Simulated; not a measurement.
# PtEr2Si4Al6, r2SCAN: a self-consistent calculation at fixed positions

Program: an electronic-structure code (development build), plane waves with its own PAW datasets. The cell is a known structure type with other elements put in, at an estimated volume. It was generated, and needn't be a real material.

## Input

Lengths are in Å, energies in eV and positions fractional. Keys for the starting density, mixing and convergence are left out.

```yaml
crystal:
  lattice:
    - [4.117521, 0.0, 0.0]
    - [-2.05876, 3.565882, 0.0]
    - [-2.05876, 1.188627, 16.845562]
  atoms:
    - { symbol: Pt, position: [0.0, 0.0, 0.0] }
    - { symbol: Er, position: [0.43357, 0.56643, 0.30081] }
    - { symbol: Er, position: [0.56643, 0.43357, 0.69919] }
    - { symbol: Si, position: [0.13491, 0.86509, 0.40473] }
    - { symbol: Si, position: [0.86509, 0.13491, 0.59527] }
    - { symbol: Al, position: [0.68206, 0.31794, 0.04608] }
    - { symbol: Al, position: [0.31794, 0.68206, 0.95392] }
    - { symbol: Al, position: [0.81494, 0.18506, 0.44472] }
    - { symbol: Al, position: [0.18506, 0.81494, 0.55528] }
    - { symbol: Si, position: [0.73371, 0.26629, 0.20103] }
    - { symbol: Si, position: [0.26629, 0.73371, 0.79897] }
    - { symbol: Al, position: [0.04996, 0.95004, 0.14988] }
    - { symbol: Al, position: [0.95004, 0.04996, 0.85012] }
kpoints:
  mp_grid: { grid: [5, 5, 1], shift: [0.5, 0.5, 0.0] }
magnetization:
  spin_polarized: false
scf:
  occupations: { method: fermi_dirac, width: 0.0334 }
  lower_state_search: standard
hamiltonian:
  pseudopotentials: { kind: paw }
  xc: r2scan
basis:
  ecutwfc: 500
```

## Result

- Free energy: -42535.7899 eV per cell, -3271.9838 eV per atom (its zero depends on the PAW datasets)
- Energy extrapolated to zero smearing: -42535.6843 eV per cell
- Valence electrons: 96
- k-points at the start of the run: 9
- Spin: not polarised

Electrons near each atom are the smooth valence density's integral over a sphere (radii in Å: Pt 1.40, Er 1.40, Si 1.40, Al 1.40). The spheres may overlap, only waves up to 11 Å⁻¹ are summed, and the values aren't ionic charges.

| Atom | Electrons |
|---|---|
| Pt 1 | 17.50 |
| Er 2 | 20.00 |
| Er 3 | 20.00 |
| Si 4 | 3.60 |
| Si 5 | 3.60 |
| Al 6 | 2.40 |
| Al 7 | 2.40 |
| Al 8 | 2.23 |
| Al 9 | 2.23 |
| Si 10 | 3.53 |
| Si 11 | 3.53 |
| Al 12 | 2.21 |
| Al 13 | 2.21 |

Long-wave Fourier components of the smooth valence density, as its integral over the cell times exp(-iG·r), in electrons:

| h k l | d, Å | Re | Im |
|---|---|---|---|
| 0 0 1 | 16.846 | 3.57 | 0.00 |
| 0 0 2 | 8.423 | -13.0 | 0.00 |
| 0 0 3 | 5.615 | 40.4 | 0.00 |
| 0 0 4 | 4.211 | 21.6 | 0.00 |
| 1 0 0 | 3.557 | -13.2 | 0.00 |
| 0 1 0 | 3.557 | -13.2 | 0.00 |
| 1 -1 -1 | 3.557 | -13.2 | 0.00 |
| 1 0 -1 | 3.531 | 29.3 | 0.00 |
| 0 1 1 | 3.531 | 29.3 | 0.00 |
| 1 -1 0 | 3.531 | 29.2 | 0.00 |
| 1 0 1 | 3.432 | 9.16 | 0.00 |
| 0 1 -1 | 3.432 | 9.16 | 0.00 |
| 1 -1 -2 | 3.432 | 9.14 | 0.00 |
| 0 0 5 | 3.369 | -12.7 | 0.00 |

This state isn't known to be the ground state.
